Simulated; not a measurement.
# Tm2Li2Sb2PdH3Eu, LDA: a self-consistent calculation at fixed positions

Program: an electronic-structure code (development build), plane waves with its own PAW datasets. The cell is a stack of two films. It was generated, and needn't be a real material.

## Input

Lengths are in Å, energies in eV and positions fractional. Keys for the starting density, mixing and convergence are left out.

```yaml
crystal:
  lattice:
    - [4.178632, -0.000994, -0.025612]
    - [-1.143997, 3.889609, 0.011228]
    - [-0.07592, 0.013503, 12.756844]
  atoms:
    - { symbol: Tm, position: [0.958487, 0.581662, 0.153818] }
    - { symbol: Tm, position: [0.298955, 0.257061, 0.492026] }
    - { symbol: Li, position: [0.62435, 0.922393, 0.257663] }
    - { symbol: Li, position: [0.626163, 0.912591, 0.587059] }
    - { symbol: Sb, position: [0.955247, 0.581423, 0.413273] }
    - { symbol: Sb, position: [0.283117, 0.246958, 0.078869] }
    - { symbol: Pd, position: [0.014256, 0.565009, 0.916933] }
    - { symbol: H, position: [0.523393, 0.561499, 0.919055] }
    - { symbol: H, position: [0.013029, 0.066946, 0.917713] }
    - { symbol: H, position: [0.02141, 0.564987, 0.780379] }
    - { symbol: Eu, position: [0.519182, 0.060885, 0.782419] }
kpoints:
  mp_grid: { grid: [5, 5, 2], shift: [0.5, 0.5, 0.5] }
magnetization:
  spin_polarized: false
scf:
  occupations: { method: fermi_dirac }
  lower_state_search: "off"
hamiltonian:
  pseudopotentials: { kind: paw }
  xc: lda
basis:
  ecutwfc: 420
```

## Result

- Free energy: -53888.6688 eV per cell, -4898.9699 eV per atom (its zero depends on the PAW datasets)
- Energy extrapolated to zero smearing: -53887.8546 eV per cell
- Valence electrons: 120
- k-points at the start of the run: 25
- Spin: not polarised

Electrons near each atom are the smooth valence density's integral over a sphere (radii in Å: Tm 1.40, Li 1.40, Sb 1.40, Pd 1.40, H 0.66, Eu 1.40). The spheres may overlap, only waves up to 11 Å⁻¹ are summed, and the values aren't ionic charges.

| Atom | Electrons |
|---|---|
| Tm 1 | 21.30 |
| Tm 2 | 21.26 |
| Li 3 | 2.62 |
| Li 4 | 2.78 |
| Sb 5 | 13.48 |
| Sb 6 | 13.46 |
| Pd 7 | 17.38 |
| H 8 | 0.55 |
| H 9 | 0.56 |
| H 10 | 0.62 |
| Eu 11 | 14.73 |

Long-wave Fourier components of the smooth valence density, as its integral over the cell times exp(-iG·r), in electrons:

| h k l | d, Å | Re | Im |
|---|---|---|---|
| 0 0 1 | 12.756 | 8.51 | -8.69 |
| 0 0 2 | 6.378 | 20.1 | 2.99 |
| 0 0 3 | 4.252 | -41.7 | -20.4 |
| 1 0 0 | 4.008 | 20.3 | -17.1 |
| 0 1 0 | 3.889 | -24.6 | -11.1 |
| 1 0 -1 | 3.836 | 15.9 | 27.0 |
| 1 0 1 | 3.812 | 14.8 | -15.3 |
| 0 1 1 | 3.723 | -4.69 | 31.6 |
| 0 1 -1 | 3.718 | -15.6 | -8.08 |
| 1 0 -2 | 3.411 | 11.8 | -26.3 |
| 1 0 2 | 3.377 | 5.22 | -21.3 |
| 0 1 2 | 3.324 | -19.4 | -18.9 |
| 0 1 -2 | 3.317 | -9.35 | -15.4 |
| 1 -1 0 | 3.295 | -15.6 | -27.6 |

This state isn't known to be the ground state.
